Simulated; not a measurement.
# OCSH2, PBE: a self-consistent calculation at fixed positions

Program: an electronic-structure code (development build), plane waves with its own PAW datasets. The system is an isolated atom, molecule or cluster in a periodic box.

## Input

Lengths are in Å, energies in eV and positions fractional. Keys for the starting density, mixing and convergence are left out.

```yaml
crystal:
  lattice:
    - [14.489402, 0.0, 0.0]
    - [0.0, 13.694492, 0.0]
    - [0.0, 0.0, 12.93207]
  atoms:
    - { symbol: O, position: [0.42874738, 0.429935032, 0.455282241] }
    - { symbol: C, position: [0.452267401, 0.509976851, 0.474852213] }
    - { symbol: S, position: [0.576790358, 0.531126702, 0.501361385] }
    - { symbol: H, position: [0.406348144, 0.570064968, 0.48808056] }
    - { symbol: H, position: [0.593651856, 0.443011614, 0.544717759] }
kpoints:
  mp_grid: { grid: [1, 1, 1], shift: [0.0, 0.0, 0.0] }
magnetization:
  spin_polarized: false
scf:
  occupations: { method: gaussian, width: 0.1778 }
  lower_state_search: "off"
hamiltonian:
  pseudopotentials: { kind: paw }
  xc: pbe
basis:
  ecutwfc: 420
```

## Result

- Free energy: -1750.9442 eV per cell, -350.1888 eV per atom (its zero depends on the PAW datasets)
- Energy extrapolated to zero smearing: -1750.9442 eV per cell
- Valence electrons: 18
- k-points at the start of the run: 1
- Spin: not polarised

Electrons near each atom are the smooth valence density's integral over a sphere (radii in Å: O 0.95, C 1.06, S 1.32, H 0.66). The spheres may overlap, only waves up to 11 Å⁻¹ are summed, and the values aren't ionic charges.

| Atom | Electrons |
|---|---|
| O 1 | 5.99 |
| C 2 | 5.12 |
| S 3 | 5.58 |
| H 4 | 0.89 |
| H 5 | 0.74 |

Long-wave Fourier components of the smooth valence density, as its integral over the cell times exp(-iG·r), in electrons:

| h k l | d, Å | Re | Im |
|---|---|---|---|
| 1 0 0 | 14.489 | -15.8 | -1.02 |
| 0 1 0 | 13.694 | -16.6 | -1.16 |
| 0 0 1 | 12.932 | -17.1 | -2.06 |
| 1 1 0 | 9.953 | 13.4 | 1.90 |
| 1 -1 0 | 9.953 | 15.8 | -0.23 |
| 1 0 1 | 9.648 | 13.9 | 2.82 |
| 1 0 -1 | 9.648 | 16.1 | -0.88 |
| 0 1 1 | 9.402 | 15.2 | 2.93 |
| 0 1 -1 | 9.402 | 16.4 | -0.80 |
| 1 1 1 | 7.887 | -11.2 | -3.15 |
| 1 1 -1 | 7.887 | -14.3 | -0.41 |
| 1 -1 1 | 7.887 | -14.6 | -1.81 |
| 1 -1 -1 | 7.887 | -15.4 | 2.17 |
| 2 0 0 | 7.245 | 10.2 | 2.16 |

This state isn't known to be the ground state.
